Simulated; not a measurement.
# CuCa2Cl2O2, r2SCAN: a self-consistent calculation at fixed positions

Program: an electronic-structure code (development build), plane waves with its own PAW datasets. The cell is a crystal's, with a point defect. It was generated, and needn't be a real material.

## Input

Lengths are in Å, energies in eV and positions fractional. Keys for the starting density, mixing and convergence are left out.

```yaml
crystal:
  lattice:
    - [0.022327, 3.941934, -0.086576]
    - [4.018109, 0.022327, -0.02344]
    - [2.065765, 2.150359, -7.833516]
  atoms:
    - { symbol: Cu, position: [0.522781, 0.457152, 0.024635] }
    - { symbol: Ca, position: [0.292265, 0.317095, 0.362758] }
    - { symbol: Cl, position: [0.633446, 0.661505, 0.653871] }
    - { symbol: Cl, position: [0.134606, 0.132153, 0.800133] }
    - { symbol: Ca, position: [0.858655, 0.870948, 0.2315] }
    - { symbol: O, position: [0.509907, 0.984014, 0.987001] }
    - { symbol: O, position: [0.994231, 0.460096, 0.002183] }
kpoints:
  mp_grid: { grid: [5, 5, 3], shift: [0.5, 0.0, 0.0] }
magnetization:
  spin_polarized: false
scf:
  occupations: { method: fermi_dirac }
  lower_state_search: "off"
hamiltonian:
  pseudopotentials: { kind: paw }
  xc: r2scan
basis:
  ecutwfc: 500
```

## Result

- Free energy: -13574.6282 eV per cell, -1939.2326 eV per atom (its zero depends on the PAW datasets)
- Energy extrapolated to zero smearing: -13574.5123 eV per cell
- Valence electrons: 65
- k-points at the start of the run: 38
- Spin: not polarised

Electrons near each atom are the smooth valence density's integral over a sphere (radii in Å: Cu 1.40, Ca 1.40, Cl 1.28, O 0.95). The spheres may overlap, only waves up to 11 Å⁻¹ are summed, and the values aren't ionic charges.

| Atom | Electrons |
|---|---|
| Cu 1 | 18.99 |
| Ca 2 | 8.54 |
| Cl 3 | 6.08 |
| Cl 4 | 6.03 |
| Ca 5 | 8.53 |
| O 6 | 5.49 |
| O 7 | 5.55 |

Long-wave Fourier components of the smooth valence density, as the integral over the cell of the density times exp(-iG·r), in electrons:

| h k l | d, Å | Re | Im |
|---|---|---|---|
| 0 0 1 | 7.773 | 23.1 | -6.54 |
| 0 1 1 | 3.901 | -10.9 | -2.41 |
| 0 0 2 | 3.886 | 12.2 | -1.06 |
| 0 1 0 | 3.879 | -12.6 | -5.62 |
| 1 0 1 | 3.858 | -10.1 | 3.98 |
| 1 0 0 | 3.779 | -13.1 | 1.53 |
| 1 0 2 | 3.204 | -6.84 | 5.41 |
| 0 1 2 | 3.193 | -8.94 | -1.17 |
| 0 1 -1 | 3.158 | -9.46 | -4.62 |
| 1 0 -1 | 3.072 | -11.6 | 4.39 |
| 1 1 1 | 2.828 | 21.9 | -0.18 |
| 1 -1 0 | 2.798 | 21.0 | -2.34 |
| 1 1 2 | 2.692 | 4.31 | -9.58 |
| 1 -1 1 | 2.652 | 0.75 | -10.6 |

This state isn't known to be the ground state.
